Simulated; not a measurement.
# F4P2N2, r2SCAN: a self-consistent calculation at fixed positions

Program: an electronic-structure code (development build), plane waves with its own PAW datasets. The cell is strained, with displaced atoms. It was generated, and needn't be a real material.

## Input

Lengths are in Å, energies in eV and positions fractional. Keys for the starting density, mixing and convergence are left out.

```yaml
crystal:
  lattice:
    - [4.480822, 2.758254, -0.02185]
    - [4.484888, -2.764821, -0.016337]
    - [0.021356, 0.004979, -4.974878]
  atoms:
    - { symbol: F, position: [0.411986, 0.828542, 0.959899] }
    - { symbol: F, position: [0.610904, 0.11155, 0.446984] }
    - { symbol: F, position: [0.169019, 0.546802, 0.941775] }
    - { symbol: F, position: [0.826348, 0.41851, 0.452782] }
    - { symbol: P, position: [0.11635, 0.866705, 0.996324] }
    - { symbol: P, position: [0.884529, 0.133622, 0.495262] }
    - { symbol: "N", position: [0.925755, 0.073235, 0.801054] }
    - { symbol: "N", position: [0.073354, 0.918195, 0.297335] }
kpoints:
  mp_grid: { grid: [4, 4, 4], shift: [0.0, 0.5, 0.0] }
magnetization:
  spin_polarized: false
scf:
  occupations: { method: fermi_dirac }
  lower_state_search: "off"
hamiltonian:
  pseudopotentials: { kind: paw }
  xc: r2scan
basis:
  ecutwfc: 500
```

## Result

- Free energy: -5529.4784 eV per cell, -691.1848 eV per atom (its zero depends on the PAW datasets)
- Energy extrapolated to zero smearing: -5529.4784 eV per cell
- Valence electrons: 48
- k-points at the start of the run: 32
- Spin: not polarised

Electrons near each atom are the smooth valence density's integral over a sphere (radii in Å: F 0.96, P 1.39, N 1.02). The spheres may overlap, only waves up to 11 Å⁻¹ are summed, and the values aren't ionic charges.

| Atom | Electrons |
|---|---|
| F 1 | 6.93 |
| F 2 | 6.91 |
| F 3 | 6.82 |
| F 4 | 6.98 |
| P 5 | 9.96 |
| P 6 | 10.90 |
| N 7 | 5.65 |
| N 8 | 5.66 |

Long-wave Fourier components of the smooth valence density, as its integral over the cell times exp(-iG·r), in electrons:

| h k l | d, Å | Re | Im |
|---|---|---|---|
| 0 0 1 | 4.975 | 0.17 | -0.12 |
| 0 1 0 | 4.705 | 8.10 | 0.46 |
| 1 0 0 | 4.699 | 8.02 | 0.78 |
| 1 1 0 | 4.483 | 12.4 | 0.10 |
| 1 0 1 | 3.427 | 1.55 | -17.0 |
| 0 1 1 | 3.423 | -2.28 | 13.1 |
| 0 1 -1 | 3.414 | -1.34 | 15.5 |
| 1 0 -1 | 3.406 | -2.36 | -17.8 |
| 1 1 1 | 3.344 | -0.20 | -0.05 |
| 1 1 -1 | 3.316 | 0.27 | 0.21 |
| 1 -1 0 | 2.761 | -13.8 | 3.28 |
| 1 2 0 | 2.630 | 11.1 | 1.80 |
| 2 1 0 | 2.627 | 10.5 | 1.07 |
| 0 0 2 | 2.487 | 12.5 | 15.0 |

This state isn't known to be the ground state.
